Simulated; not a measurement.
# Ce12Ru4, a composed functional: a self-consistent calculation at fixed positions

Program: an electronic-structure code (development build), plane waves with its own PAW datasets. The cell matches entry 1527906 of the Crystallography Open Database, at 1.040 times its volume per atom.

## Input

Lengths are in Å, energies in eV and positions fractional. Keys for the starting density, mixing and convergence are left out.

```yaml
crystal:
  lattice:
    - [7.33776963, 0.0, 0.0]
    - [0.0, 9.99343025, 0.0]
    - [0.0, 0.0, 6.50388612]
  atoms:
    - { symbol: Ce, position: [0.1728, 0.0651, 0.6683] }
    - { symbol: Ce, position: [0.3272, 0.9349, 0.1683] }
    - { symbol: Ce, position: [0.6728, 0.4349, 0.8317] }
    - { symbol: Ce, position: [0.8272, 0.5651, 0.3317] }
    - { symbol: Ce, position: [0.8272, 0.9349, 0.3317] }
    - { symbol: Ce, position: [0.6728, 0.0651, 0.8317] }
    - { symbol: Ce, position: [0.3272, 0.5651, 0.1683] }
    - { symbol: Ce, position: [0.1728, 0.4349, 0.6683] }
    - { symbol: Ce, position: [0.0468, 0.25, 0.148] }
    - { symbol: Ce, position: [0.4532, 0.75, 0.648] }
    - { symbol: Ce, position: [0.5468, 0.25, 0.352] }
    - { symbol: Ce, position: [0.9532, 0.75, 0.852] }
    - { symbol: Ru, position: [0.3696, 0.25, 0.9668] }
    - { symbol: Ru, position: [0.1304, 0.75, 0.4668] }
    - { symbol: Ru, position: [0.8696, 0.25, 0.5332] }
    - { symbol: Ru, position: [0.6304, 0.75, 0.0332] }
kpoints:
  mp_grid: { grid: [3, 2, 3], shift: [0.0, 0.0, 0.0] }
magnetization:
  spin_polarized: false
scf:
  occupations: { method: fermi_dirac }
  lower_state_search: "off"
hamiltonian:
  pseudopotentials: { kind: paw }
  xc: { exchange: { slater: 0.58, pbe: 0.42 }, correlation: lda }
basis:
  ecutwfc: 420
```

## Result

- Free energy: -101319.5397 eV per cell, -6332.4712 eV per atom (its zero depends on the PAW datasets)
- Energy extrapolated to zero smearing: -101318.2666 eV per cell
- Valence electrons: 208
- k-points at the start of the run: 8
- Spin: not polarised

Electrons near each atom are the smooth valence density's integral over a sphere (radii in Å: Ce 1.40, Ru 1.40). The spheres may overlap, only waves up to 11 Å⁻¹ are summed, and the values aren't ionic charges.

| Atom | Electrons |
|---|---|
| Ce 1 | 9.37 |
| Ce 2 | 9.37 |
| Ce 3 | 9.37 |
| Ce 4 | 9.37 |
| Ce 5 | 9.37 |
| Ce 6 | 9.37 |
| Ce 7 | 9.37 |
| Ce 8 | 9.37 |
| Ce 9 | 9.48 |
| Ce 10 | 9.48 |
| Ce 11 | 9.48 |
| Ce 12 | 9.48 |
| Ru 13 | 15.22 |
| Ru 14 | 15.22 |
| Ru 15 | 15.22 |
| Ru 16 | 15.22 |

Long-wave Fourier components of the smooth valence density, as its integral over the cell times exp(-iG·r), in electrons:

| h k l | d, Å | Re | Im |
|---|---|---|---|
| 0 1 1 | 5.451 | 7.48 | 0.00 |
| 0 1 -1 | 5.451 | -7.48 | 0.00 |
| 0 2 0 | 4.997 | -41.2 | 0.00 |
| 1 0 1 | 4.867 | -31.6 | 0.00 |
| 1 0 -1 | 4.867 | -31.6 | 0.00 |
| 1 1 1 | 4.376 | -31.0 | 0.00 |
| 1 1 -1 | 4.376 | -31.0 | 0.00 |
| 1 -1 1 | 4.376 | 31.0 | 0.00 |
| 1 -1 -1 | 4.376 | 31.0 | 0.00 |
| 2 0 0 | 3.669 | -10.4 | 0.00 |
| 1 2 1 | 3.486 | 9.11 | 0.00 |
| 1 2 -1 | 3.486 | 9.11 | 0.00 |
| 1 -2 1 | 3.486 | 9.11 | 0.00 |
| 1 -2 -1 | 3.486 | 9.11 | 0.00 |

This state isn't known to be the ground state.
